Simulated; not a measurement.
# Ir2B2Zr, a composed functional: a self-consistent calculation at fixed positions

Program: an electronic-structure code (development build), plane waves with its own PAW datasets. The cell is a known structure type with other elements put in, then strained and with its atoms displaced. It was generated, and needn't be a real material.

## Input

Lengths are in Å, energies in eV and positions fractional. Keys for the starting density, mixing and convergence are left out.

```yaml
crystal:
  lattice:
    - [-0.016053, 3.730909, -0.050545]
    - [3.63036, -0.016053, 0.012457]
    - [1.789097, 1.930689, -5.255452]
  atoms:
    - { symbol: Ir, position: [0.742891, 0.257086, 0.509613] }
    - { symbol: Ir, position: [0.234537, 0.762219, 0.502906] }
    - { symbol: B, position: [0.382972, 0.389955, 0.238169] }
    - { symbol: B, position: [0.644377, 0.630528, 0.750919] }
    - { symbol: Zr, position: [0.003268, 0.004473, 0.004384] }
kpoints:
  mp_grid: { grid: [5, 5, 4], shift: [0.0, 0.5, 0.5] }
magnetization:
  spin_polarized: false
scf:
  occupations: { method: fermi_dirac }
  lower_state_search: "off"
hamiltonian:
  pseudopotentials: { kind: paw }
  xc:
    exchange: { pbe: { weight: 1.0, kappa: 1.142, mu: 0.133 } }
    correlation: pbe
basis:
  ecutwfc: 420
```

## Result

- Free energy: -28041.2602 eV per cell, -5608.2520 eV per atom (its zero depends on the PAW datasets)
- Energy extrapolated to zero smearing: -28041.2168 eV per cell
- Valence electrons: 52
- k-points at the start of the run: 50
- Spin: not polarised

Electrons near each atom are the smooth valence density's integral over a sphere (radii in Å: Ir 1.40, B 1.15, Zr 1.40). The spheres may overlap, only waves up to 11 Å⁻¹ are summed, and the values aren't ionic charges.

| Atom | Electrons |
|---|---|
| Ir 1 | 16.34 |
| Ir 2 | 16.35 |
| B 3 | 2.67 |
| B 4 | 2.84 |
| Zr 5 | 9.74 |

Long-wave Fourier components of the smooth valence density, as its integral over the cell times exp(-iG·r), in electrons:

| h k l | d, Å | Re | Im |
|---|---|---|---|
| 0 0 1 | 5.235 | -18.8 | 0.87 |
| 1 0 1 | 3.544 | 3.32 | -0.24 |
| 1 0 0 | 3.483 | 5.23 | 0.09 |
| 0 1 0 | 3.437 | 4.78 | -0.06 |
| 0 1 1 | 3.423 | 4.55 | -0.32 |
| 0 0 2 | 2.617 | 19.7 | -1.78 |
| 1 -1 0 | 2.613 | -10.0 | -2.27 |
| 1 1 1 | 2.590 | -10.1 | -0.12 |
| 1 0 2 | 2.584 | 7.20 | -0.39 |
| 0 1 -1 | 2.524 | 5.26 | -0.11 |
| 1 0 -1 | 2.514 | 5.83 | -0.14 |
| 0 1 2 | 2.507 | 5.39 | -0.31 |
| 1 -1 1 | 2.361 | 19.1 | 1.30 |
| 1 1 2 | 2.335 | 18.7 | -1.41 |

This state isn't known to be the ground state.
